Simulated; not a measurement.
# Ge2Ni2Pt2, a composed functional: a self-consistent calculation at fixed positions

Program: an electronic-structure code (development build), plane waves with its own PAW datasets. The cell is a known structure type with other elements put in, at an estimated volume. It was generated, and needn't be a real material.

## Input

Lengths are in Å, energies in eV and positions fractional. Keys for the starting density, mixing and convergence are left out.

```yaml
crystal:
  lattice:
    - [4.167166, 0.0, 0.0]
    - [-2.083583, 3.608876, 0.0]
    - [0.0, 0.0, 5.239509]
  atoms:
    - { symbol: Ge, position: [0.3333, 0.6667, 0.75] }
    - { symbol: Ge, position: [0.6666, 0.3333, 0.25] }
    - { symbol: Ni, position: [0.3333, 0.6667, 0.25] }
    - { symbol: Ni, position: [0.6666, 0.3333, 0.75] }
    - { symbol: Pt, position: [0.0, 0.0, 0.0] }
    - { symbol: Pt, position: [0.0, 0.0, 0.5] }
kpoints:
  mp_grid: { grid: [5, 5, 4], shift: [0.0, 0.0, 0.0] }
magnetization:
  spin_polarized: false
scf:
  occupations: { method: fermi_dirac }
  lower_state_search: "off"
hamiltonian:
  pseudopotentials: { kind: paw }
  xc: { exchange: r2scan, correlation: pbe }
basis:
  ecutwfc: 500
```

## Result

- Free energy: -45365.0730 eV per cell, -7560.8455 eV per atom (its zero depends on the PAW datasets)
- Energy extrapolated to zero smearing: -45365.0277 eV per cell
- Valence electrons: 100
- k-points at the start of the run: 27
- Spin: not polarised

Electrons near each atom are the smooth valence density's integral over a sphere (radii in Å: Ge 1.40, Ni 1.38, Pt 1.40). The spheres may overlap, only waves up to 11 Å⁻¹ are summed, and the values aren't ionic charges.

| Atom | Electrons |
|---|---|
| Ge 1 | 13.29 |
| Ge 2 | 13.29 |
| Ni 3 | 18.01 |
| Ni 4 | 18.01 |
| Pt 5 | 17.26 |
| Pt 6 | 17.26 |

Long-wave Fourier components of the smooth valence density, as its integral over the cell times exp(-iG·r), in electrons:

| h k l | d, Å | Re | Im |
|---|---|---|---|
| 0 1 0 | 3.609 | -0.13 | 0.00 |
| 1 0 0 | 3.609 | -0.15 | -0.01 |
| 1 -1 0 | 3.609 | -0.15 | -0.01 |
| 0 1 1 | 2.972 | 6.97 | 0.00 |
| 0 1 -1 | 2.972 | -6.97 | 0.00 |
| 1 0 1 | 2.972 | -6.97 | 0.00 |
| 1 0 -1 | 2.972 | 6.97 | 0.00 |
| 1 -1 1 | 2.972 | 6.97 | 0.00 |
| 1 -1 -1 | 2.972 | -6.97 | 0.00 |
| 0 0 2 | 2.620 | -24.2 | 0.00 |
| 0 1 2 | 2.120 | 32.8 | 0.00 |
| 0 1 -2 | 2.120 | 32.8 | 0.00 |
| 1 0 2 | 2.120 | 32.8 | 0.01 |
| 1 0 -2 | 2.120 | 32.8 | 0.01 |

This state isn't known to be the ground state.
